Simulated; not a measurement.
# Cr6H2Sc2, PBE +U: a self-consistent calculation at fixed positions

Program: an electronic-structure code (development build), plane waves with its own PAW datasets. The cell is a known structure type with other elements put in, at an estimated volume. It was generated, and needn't be a real material.

## Input

Lengths are in Å, energies in eV and positions fractional. Keys for the starting density, mixing and convergence are left out.

```yaml
crystal:
  lattice:
    - [5.19150004, 0.0, 0.0]
    - [-2.59575053, 4.49597265, 0.0]
    - [-2.59575053, 1.49865789, 5.56252679]
  atoms:
    - { symbol: Cr, position: [0.96038, 0.75, 0.75], spin: 3.0 }
    - { symbol: Cr, position: [0.25, 0.46038, 0.75], spin: -3.0 }
    - { symbol: Cr, position: [0.53962, 0.03962, 0.75], spin: 3.0 }
    - { symbol: Cr, position: [0.03962, 0.25, 0.25], spin: -3.0 }
    - { symbol: Cr, position: [0.75, 0.53962, 0.25], spin: 3.0 }
    - { symbol: Cr, position: [0.46038, 0.96038, 0.25], spin: -3.0 }
    - { symbol: H, position: [0.25, 0.75, 0.75] }
    - { symbol: H, position: [0.75, 0.25, 0.25] }
    - { symbol: Sc, position: [0.0, 0.0, 0.0] }
    - { symbol: Sc, position: [0.5, 0.5, 0.5] }
kpoints:
  mp_grid: { grid: [4, 4, 3], shift: [0.5, 0.5, 0.5] }
magnetization:
  spin_polarized: true
scf:
  occupations: { method: gaussian, width: 0.0433 }
  lower_state_search: "off"
hamiltonian:
  pseudopotentials: { kind: paw }
  xc: pbe
  hubbard:
    projectors: all-electron-ortho-atomic
    sites: [{ species: Cr, l: d, u_eff: 3.84 }]
basis:
  ecutwfc: 420
```

## Result

- Free energy: -24540.7939 eV per cell, -2454.0794 eV per atom (its zero depends on the PAW datasets)
- Energy extrapolated to zero smearing: -24540.7915 eV per cell
- Valence electrons: 108
- k-points at the start of the run: 24
- Spin: collinear
- Total spin moment of the cell: about 0.0 μB

Electrons near each atom are the smooth valence density's integral over a sphere (radii in Å: Cr 1.40, H 0.66, Sc 1.40). The spheres may overlap, only waves up to 11 Å⁻¹ are summed, and the values aren't ionic charges. The spin moments are the program's own, from other spheres that don't overlap.

| Atom | Electrons | Spin moment, μB |
|---|---|---|
| Cr 1 | 13.68 | 2.28 |
| Cr 2 | 13.67 | -2.27 |
| Cr 3 | 13.68 | 2.28 |
| Cr 4 | 13.68 | -2.28 |
| Cr 5 | 13.67 | 2.27 |
| Cr 6 | 13.68 | -2.28 |
| H 7 | 0.99 | -0.01 |
| H 8 | 0.99 | 0.01 |
| Sc 9 | 10.61 | 0.00 |
| Sc 10 | 10.61 | 0.00 |

Long-wave Fourier components of the smooth valence density, as its integral over the cell times exp(-iG·r), in electrons:

| h k l | d, Å | Re | Im |
|---|---|---|---|
| 0 1 0 | 4.341 | -0.02 | 0.00 |
| 0 1 1 | 3.958 | 2.92 | 0.00 |
| 1 -1 0 | 3.958 | 2.91 | 0.00 |
| 1 0 -1 | 3.958 | 2.90 | 0.00 |
| 0 1 -1 | 3.058 | 24.1 | 0.00 |
| 1 -1 -2 | 3.058 | 24.1 | 0.00 |
| 1 0 1 | 3.058 | 24.0 | 0.00 |
| 0 0 2 | 2.781 | -43.1 | 0.00 |
| 1 -1 1 | 2.680 | 0.02 | 0.00 |
| 0 1 2 | 2.680 | -0.03 | 0.00 |
| 1 -2 -1 | 2.596 | -10.7 | 0.00 |
| 1 1 0 | 2.596 | -10.7 | 0.00 |
| 2 -1 -1 | 2.596 | -10.7 | 0.00 |
| 1 -2 0 | 2.352 | -37.7 | 0.00 |

This state isn't known to be the ground state.
